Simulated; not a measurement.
# Sc2O2Cl2, PBE: a self-consistent calculation at fixed positions

Program: an electronic-structure code (development build), plane waves with its own PAW datasets. The cell is a known structure type with other elements put in, at an estimated volume. It was generated, and needn't be a real material.

## Input

Lengths are in Å, energies in eV and positions fractional. Keys for the starting density, mixing and convergence are left out.

```yaml
crystal:
  lattice:
    - [3.827079, 0.0, 0.0]
    - [0.0, 3.827079, 0.0]
    - [0.0, 0.0, 7.204081]
  atoms:
    - { symbol: Sc, position: [0.0, 0.5, 0.16] }
    - { symbol: Sc, position: [0.5, 0.0, 0.84] }
    - { symbol: O, position: [0.0, 0.0, 0.0] }
    - { symbol: O, position: [0.5, 0.5, 0.0] }
    - { symbol: Cl, position: [0.0, 0.5, 0.64] }
    - { symbol: Cl, position: [0.5, 0.0, 0.36] }
kpoints:
  mp_grid: { grid: [5, 5, 3], shift: [0.0, 0.0, 0.0] }
magnetization:
  spin_polarized: false
scf:
  occupations: { method: fermi_dirac }
  lower_state_search: "off"
hamiltonian:
  pseudopotentials: { kind: paw }
  xc: pbe
basis:
  ecutwfc: 420
```

## Result

- Free energy: -7576.5391 eV per cell, -1262.7565 eV per atom (its zero depends on the PAW datasets)
- Energy extrapolated to zero smearing: -7576.5391 eV per cell
- Valence electrons: 48
- k-points at the start of the run: 12
- Spin: not polarised

Electrons near each atom are the smooth valence density's integral over a sphere (radii in Å: Sc 1.40, O 0.95, Cl 1.28). The spheres may overlap, only waves up to 11 Å⁻¹ are summed, and the values aren't ionic charges.

| Atom | Electrons |
|---|---|
| Sc 1 | 9.35 |
| Sc 2 | 9.35 |
| O 3 | 5.64 |
| O 4 | 5.64 |
| Cl 5 | 6.19 |
| Cl 6 | 6.19 |

Long-wave Fourier components of the smooth valence density, as its integral over the cell times exp(-iG·r), in electrons:

| h k l | d, Å | Re | Im |
|---|---|---|---|
| 0 0 1 | 7.204 | 13.9 | 0.00 |
| 0 0 2 | 3.602 | 2.51 | 0.00 |
| 0 1 1 | 3.380 | 0.00 | 5.04 |
| 0 1 -1 | 3.380 | 0.00 | -5.04 |
| 1 0 1 | 3.380 | 0.00 | -5.04 |
| 1 0 -1 | 3.380 | 0.00 | 5.04 |
| 1 1 0 | 2.706 | -8.87 | 0.00 |
| 1 -1 0 | 2.706 | -8.87 | 0.00 |
| 0 1 2 | 2.623 | 0.00 | 15.7 |
| 0 1 -2 | 2.623 | 0.00 | -15.7 |
| 1 0 2 | 2.623 | 0.00 | -15.7 |
| 1 0 -2 | 2.623 | 0.00 | 15.7 |
| 1 1 1 | 2.533 | 5.52 | 0.00 |
| 1 1 -1 | 2.533 | 5.52 | 0.00 |

This state isn't known to be the ground state.
